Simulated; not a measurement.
# Eu2Cl4, r2SCAN +U: a self-consistent calculation at fixed positions

Program: an electronic-structure code (development build), plane waves with its own PAW datasets. The cell is a known structure type with other elements put in, at an estimated volume. It was generated, and needn't be a real material.

## Input

Lengths are in Å, energies in eV and positions fractional. Keys for the starting density, mixing and convergence are left out.

```yaml
crystal:
  lattice:
    - [3.50587546, 3.50587546, 0.0]
    - [-3.50587546, 3.50587546, 0.0]
    - [0.0, 0.0, 7.01175091]
  atoms:
    - { symbol: Eu, position: [0.0, 0.0, 0.0], spin: 7.0 }
    - { symbol: Eu, position: [0.5, 0.5, 0.5], spin: 7.0 }
    - { symbol: Cl, position: [0.5, 0.0, 0.25] }
    - { symbol: Cl, position: [0.0, 0.5, 0.75] }
    - { symbol: Cl, position: [0.5, 0.0, 0.75] }
    - { symbol: Cl, position: [0.0, 0.5, 0.25] }
kpoints:
  mp_grid: { grid: [4, 4, 3], shift: [0.0, 0.0, 0.5] }
magnetization:
  spin_polarized: true
scf:
  occupations: { method: fermi_dirac, width: 0.0924 }
hamiltonian:
  pseudopotentials: { kind: paw }
  xc: r2scan
  hubbard:
    projectors: all-electron-ortho-atomic
    sites: [{ species: Eu, l: f, u_eff: 4.88 }]
basis:
  ecutwfc: 500
```

## Result

- Free energy: -21910.8451 eV per cell, -3651.8075 eV per atom (its zero depends on the PAW datasets)
- Energy extrapolated to zero smearing: -21910.8451 eV per cell
- Valence electrons: 62
- k-points at the start of the run: 12
- Spin: collinear
- Total spin moment of the cell: about 14.0 μB

Electrons near each atom are the smooth valence density's integral over a sphere (radii in Å: Eu 1.40, Cl 1.28). The spheres may overlap, only waves up to 11 Å⁻¹ are summed, and the values aren't ionic charges. The spin moments are the program's own, from other spheres that don't overlap.

| Atom | Electrons | Spin moment, μB |
|---|---|---|
| Eu 1 | 14.76 | 6.93 |
| Eu 2 | 14.76 | 6.93 |
| Cl 3 | 6.27 | -0.02 |
| Cl 4 | 6.27 | -0.02 |
| Cl 5 | 6.27 | -0.02 |
| Cl 6 | 6.27 | -0.02 |

Long-wave Fourier components of the smooth valence density, as the integral over the cell of the density times exp(-iG·r), in electrons:

| h k l | d, Å | Re | Im |
|---|---|---|---|
| 0 1 1 | 4.048 | 24.1 | 0.00 |
| 0 1 -1 | 4.048 | 24.1 | 0.00 |
| 1 0 1 | 4.048 | 24.1 | 0.00 |
| 1 0 -1 | 4.048 | 24.1 | 0.00 |
| 1 1 0 | 3.506 | 4.82 | 0.00 |
| 1 -1 0 | 3.506 | 4.82 | 0.00 |
| 0 0 2 | 3.506 | 4.82 | 0.00 |
| 0 2 0 | 2.479 | 26.5 | 0.00 |
| 2 0 0 | 2.479 | 26.5 | 0.00 |
| 1 1 2 | 2.479 | 26.5 | 0.00 |
| 1 1 -2 | 2.479 | 26.5 | 0.00 |
| 1 -1 2 | 2.479 | 26.5 | 0.00 |
| 1 -1 -2 | 2.479 | 26.5 | 0.00 |
| 1 2 1 | 2.114 | 13.3 | 0.00 |

This state isn't known to be the ground state.
